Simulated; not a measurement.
# NaBeH3, Hartree-Fock: a self-consistent calculation at fixed positions

Program: an electronic-structure code (development build), plane waves with its own PAW datasets. The cell is strained, with displaced atoms. It was generated, and needn't be a real material.

## Input

Lengths are in Å, energies in eV and positions fractional. Keys for the starting density, mixing and convergence are left out.

```yaml
crystal:
  lattice:
    - [3.331792, 0.001806, -0.030203]
    - [0.001806, 3.224479, -0.034298]
    - [-0.030203, -0.034298, 3.279271]
  atoms:
    - { symbol: Na, position: [0.515176, 0.503275, 0.514434] }
    - { symbol: Be, position: [0.992146, 0.997185, 0.0037] }
    - { symbol: H, position: [0.007603, 0.002532, 0.506879] }
    - { symbol: H, position: [0.48205, 0.000729, 0.988879] }
    - { symbol: H, position: [0.989619, 0.493203, 0.006329] }
kpoints:
  mp_grid: { grid: [4, 4, 4], shift: [0, 0, 0] }
magnetization:
  spin_polarized: false
scf:
  occupations: { method: cold, width: 0.2209 }
hamiltonian:
  pseudopotentials: { kind: paw }
  xc: hf
basis:
  ecutwfc: 420
```

## Result

The hybrid ran on the mesh above. Its free energy and density were then corrected to a 5×6×6 mesh, by adding the change that a PBE run showed between the two meshes.

- Free energy: -1613.4551 eV per cell, -322.6910 eV per atom (its zero depends on the PAW datasets)
- Valence electrons: 14
- k-points at the start of the run: 36
- Spin: not polarised

Electrons near each atom are the smooth valence density's integral over a sphere (radii in Å: Na 1.40, Be 1.31, H 0.66). The spheres may overlap, only waves up to 11 Å⁻¹ are summed, and the values aren't ionic charges.

| Atom | Electrons |
|---|---|
| Na 1 | 8.45 |
| Be 2 | 2.11 |
| H 3 | 0.76 |
| H 4 | 0.75 |
| H 5 | 0.77 |

Long-wave Fourier components of the smooth valence density, as its integral over the cell times exp(-iG·r), in electrons:

| h k l | d, Å | Re | Im |
|---|---|---|---|
| 1 0 0 | 3.331 | -5.45 | 0.62 |
| 0 0 1 | 3.278 | -5.45 | 0.68 |
| 0 1 0 | 3.224 | -5.46 | 0.10 |
| 1 0 -1 | 2.358 | 5.44 | 0.01 |
| 0 1 -1 | 2.323 | 5.36 | 0.30 |
| 1 1 0 | 2.318 | 5.34 | -0.86 |
| 1 -1 0 | 2.316 | 5.36 | -0.55 |
| 1 0 1 | 2.316 | 5.29 | -1.14 |
| 0 1 1 | 2.275 | 5.27 | -0.58 |
| 1 1 -1 | 1.918 | -6.70 | 0.03 |
| 1 -1 1 | 1.894 | -6.55 | 0.80 |
| 1 -1 -1 | 1.889 | -6.61 | -0.15 |
| 1 1 1 | 1.868 | -6.42 | 0.96 |
| 2 0 0 | 1.666 | 5.59 | -0.75 |

This state isn't known to be the ground state.
